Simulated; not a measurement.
# BeCo, a composed functional: a self-consistent calculation at fixed positions

Program: an electronic-structure code (development build), plane waves with its own PAW datasets. The cell matches entry 9008806 of the Crystallography Open Database, at 1.004 times its volume per atom.

## Input

Lengths are in Å, energies in eV and positions fractional. Keys for the starting density, mixing and convergence are left out.

```yaml
crystal:
  lattice:
    - [2.609423, 0.0, 0.0]
    - [0.0, 2.609423, 0.0]
    - [0.0, 0.0, 2.609423]
  atoms:
    - { symbol: Be, position: [0.0, 0.0, 0.0] }
    - { symbol: Co, position: [0.5, 0.5, 0.5], spin: 3.0 }
kpoints:
  mp_grid: { grid: [7, 7, 7], shift: [0, 0, 0] }
magnetization:
  spin_polarized: true
scf:
  occupations: { method: fermi_dirac, width: 0.0555 }
hamiltonian:
  pseudopotentials: { kind: paw }
  xc:
    exchange: pbe
    correlation: pbe
    exx: { coeff: 0.353, omega: 0.335 }
basis:
  ecutwfc: 420
```

## Result

- Free energy: -5216.6794 eV per cell, -2608.3397 eV per atom (its zero depends on the PAW datasets)
- Energy extrapolated to zero smearing: -5216.6774 eV per cell
- Valence electrons: 19
- k-points at the start of the run: 20
- Spin: collinear
- Total spin moment of the cell: about 1.3 μB

Electrons near each atom are the smooth valence density's integral over a sphere (radii in Å: Be 1.31, Co 1.39). The spheres may overlap, only waves up to 11 Å⁻¹ are summed, and the values aren't ionic charges. The spin moments are the program's own, from other spheres that don't overlap.

| Atom | Electrons | Spin moment, μB |
|---|---|---|
| Be 1 | 2.56 | -0.11 |
| Co 2 | 17.13 | 1.54 |

Long-wave Fourier components of the smooth valence density, as its integral over the cell times exp(-iG·r), in electrons:

| h k l | d, Å | Re | Im |
|---|---|---|---|
| 0 0 1 | 2.609 | -11.3 | 0.00 |
| 0 1 0 | 2.609 | -11.3 | 0.00 |
| 1 0 0 | 2.609 | -11.2 | 0.00 |
| 0 1 1 | 1.845 | 8.90 | 0.00 |
| 0 1 -1 | 1.845 | 8.90 | 0.00 |
| 1 0 1 | 1.845 | 8.87 | 0.00 |
| 1 0 -1 | 1.845 | 8.87 | 0.00 |
| 1 1 0 | 1.845 | 8.87 | 0.00 |
| 1 -1 0 | 1.845 | 8.87 | 0.00 |
| 1 1 1 | 1.507 | -7.23 | 0.00 |
| 1 1 -1 | 1.507 | -7.23 | 0.00 |
| 1 -1 1 | 1.507 | -7.23 | 0.00 |
| 1 -1 -1 | 1.507 | -7.23 | 0.00 |
| 0 0 2 | 1.305 | 5.88 | 0.00 |

This state isn't known to be the ground state.
